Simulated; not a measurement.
# Pb2, PBE: a self-consistent calculation at fixed positions

Program: an electronic-structure code (development build), plane waves with its own PAW datasets. The cell is a known structure type with other elements put in, then strained and with its atoms displaced. It was generated, and needn't be a real material.

## Input

Lengths are in Å, energies in eV and positions fractional. Keys for the starting density, mixing and convergence are left out.

```yaml
crystal:
  lattice:
    - [1.835534, 3.281484, 0.009212]
    - [-1.885569, 3.310371, -0.080847]
    - [0.143056, -0.065697, 6.074522]
  atoms:
    - { symbol: Pb, position: [0.320869, 0.33004, 0.252883] }
    - { symbol: Pb, position: [0.70883, 0.620603, 0.742304] }
kpoints:
  mp_grid: { grid: [6, 6, 3], shift: [0.0, 0.0, 0.0] }
magnetization:
  spin_polarized: false
scf:
  occupations: { method: fermi_dirac }
  lower_state_search: "off"
hamiltonian:
  pseudopotentials: { kind: paw }
  xc: pbe
basis:
  ecutwfc: 420
```

## Result

- Free energy: -23812.6510 eV per cell, -11906.3255 eV per atom (its zero depends on the PAW datasets)
- Energy extrapolated to zero smearing: -23812.6269 eV per cell
- Valence electrons: 28
- k-points at the start of the run: 56
- Spin: not polarised

Electrons near each atom are the smooth valence density's integral over a sphere (radii in Å: Pb 1.40). The spheres may overlap, only waves up to 11 Å⁻¹ are summed, and the values aren't ionic charges.

| Atom | Electrons |
|---|---|
| Pb 1 | 11.88 |
| Pb 2 | 11.88 |

Long-wave Fourier components of the smooth valence density, as its integral over the cell times exp(-iG·r), in electrons:

| h k l | d, Å | Re | Im |
|---|---|---|---|
| 0 0 1 | 6.068 | -0.78 | -0.01 |
| 1 1 0 | 3.295 | -8.66 | -0.54 |
| 0 1 0 | 3.258 | -9.75 | -1.52 |
| 1 0 0 | 3.218 | -5.48 | 0.51 |
| 0 0 2 | 3.034 | -14.9 | -0.45 |
| 0 1 -1 | 2.935 | 11.7 | 1.64 |
| 1 1 -1 | 2.922 | -12.0 | -0.56 |
| 1 0 1 | 2.880 | -13.1 | 1.03 |
| 1 1 1 | 2.870 | 12.2 | 0.94 |
| 0 1 1 | 2.810 | -10.5 | -1.81 |
| 1 0 -1 | 2.807 | 13.0 | -1.42 |
| 0 1 -2 | 2.280 | 5.87 | 0.74 |
| 1 1 -2 | 2.256 | 6.11 | 0.19 |
| 1 0 2 | 2.242 | 4.20 | -0.27 |

This state isn't known to be the ground state.
